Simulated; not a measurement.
# TbCo2Ge2, PBEsol: a self-consistent calculation at fixed positions

Program: an electronic-structure code (development build), plane waves with its own PAW datasets. The cell is a known structure type with other elements put in, at an estimated volume. It was generated, and needn't be a real material.

## Input

Lengths are in Å, energies in eV and positions fractional. Keys for the starting density, mixing and convergence are left out.

```yaml
crystal:
  lattice:
    - [4.17305323, 0.0, 0.0]
    - [-2.08652661, 3.61397413, 0.0]
    - [0.0, 0.0, 6.55892114]
  atoms:
    - { symbol: Tb, position: [0.0, 0.0, 0.0], spin: 6, spin_axis: [1.0, 0.0, 0.0] }
    - { symbol: Co, position: [0.3333, 0.6667, 0.6438], spin: 3, spin_axis: [-0.5, 0.86602, 0.0] }
    - { symbol: Co, position: [0.6667, 0.3333, 0.3562], spin: 3, spin_axis: [-0.49999, -0.86603, 0.0] }
    - { symbol: Ge, position: [0.3333, 0.6667, 0.2585] }
    - { symbol: Ge, position: [0.6667, 0.3333, 0.7415] }
kpoints:
  mp_grid: { grid: [5, 5, 3], shift: [0.0, 0.0, 0.5] }
magnetization:
  noncollinear: true
  spin_orbit: false
scf:
  occupations: { method: fermi_dirac }
hamiltonian:
  pseudopotentials: { kind: paw }
  xc: pbesol
basis:
  ecutwfc: 420
```

## Result

- Free energy: -28530.8957 eV per cell, -5706.1791 eV per atom (its zero depends on the PAW datasets)
- Energy extrapolated to zero smearing: -28530.7109 eV per cell
- Valence electrons: 81
- k-points at the start of the run: 24
- Spin: spinor wavefunctions
- Total spin moment of the cell: about (5.6, 0.0, 0.0) μB

Electrons near each atom are the smooth valence density's integral over a sphere (radii in Å: Tb 1.40, Co 1.39, Ge 1.40). The spheres may overlap, only waves up to 11 Å⁻¹ are summed, and the values aren't ionic charges. The spin moments are the program's own, under a smooth weight round each atom that overlaps its neighbours', so an atom can show some of a neighbour's spin and they needn't add up to the total.

| Atom | Electrons | Spin moment (x, y, z), μB |
|---|---|---|
| Tb 1 | 16.71 | 5.67, 0.00, 0.00 |
| Co 2 | 16.51 | -0.16, 0.75, 0.00 |
| Co 3 | 16.51 | -0.15, -0.75, 0.00 |
| Ge 4 | 13.12 | 0.00, 0.01, 0.00 |
| Ge 5 | 13.12 | 0.00, -0.01, 0.00 |

Long-wave Fourier components of the smooth valence density, as its integral over the cell times exp(-iG·r), in electrons:

| h k l | d, Å | Re | Im |
|---|---|---|---|
| 0 0 1 | 6.559 | -4.30 | 0.00 |
| 0 1 0 | 3.614 | -11.2 | 0.00 |
| 1 0 0 | 3.614 | -11.2 | 0.00 |
| 1 -1 0 | 3.614 | -11.3 | 0.00 |
| 0 0 2 | 3.280 | -14.1 | 0.00 |
| 0 1 1 | 3.165 | 20.0 | 0.00 |
| 0 1 -1 | 3.165 | 20.8 | 0.00 |
| 1 0 1 | 3.165 | 20.8 | 0.00 |
| 1 0 -1 | 3.165 | 20.0 | 0.00 |
| 1 -1 1 | 3.165 | 20.0 | 0.00 |
| 1 -1 -1 | 3.165 | 20.8 | 0.00 |
| 0 1 2 | 2.429 | 37.6 | 0.00 |
| 0 1 -2 | 2.429 | 3.51 | 0.00 |
| 1 0 2 | 2.429 | 3.51 | 0.00 |

This state isn't known to be the ground state. An open f shell has many self-consistent states, and a run often ends in a higher one.
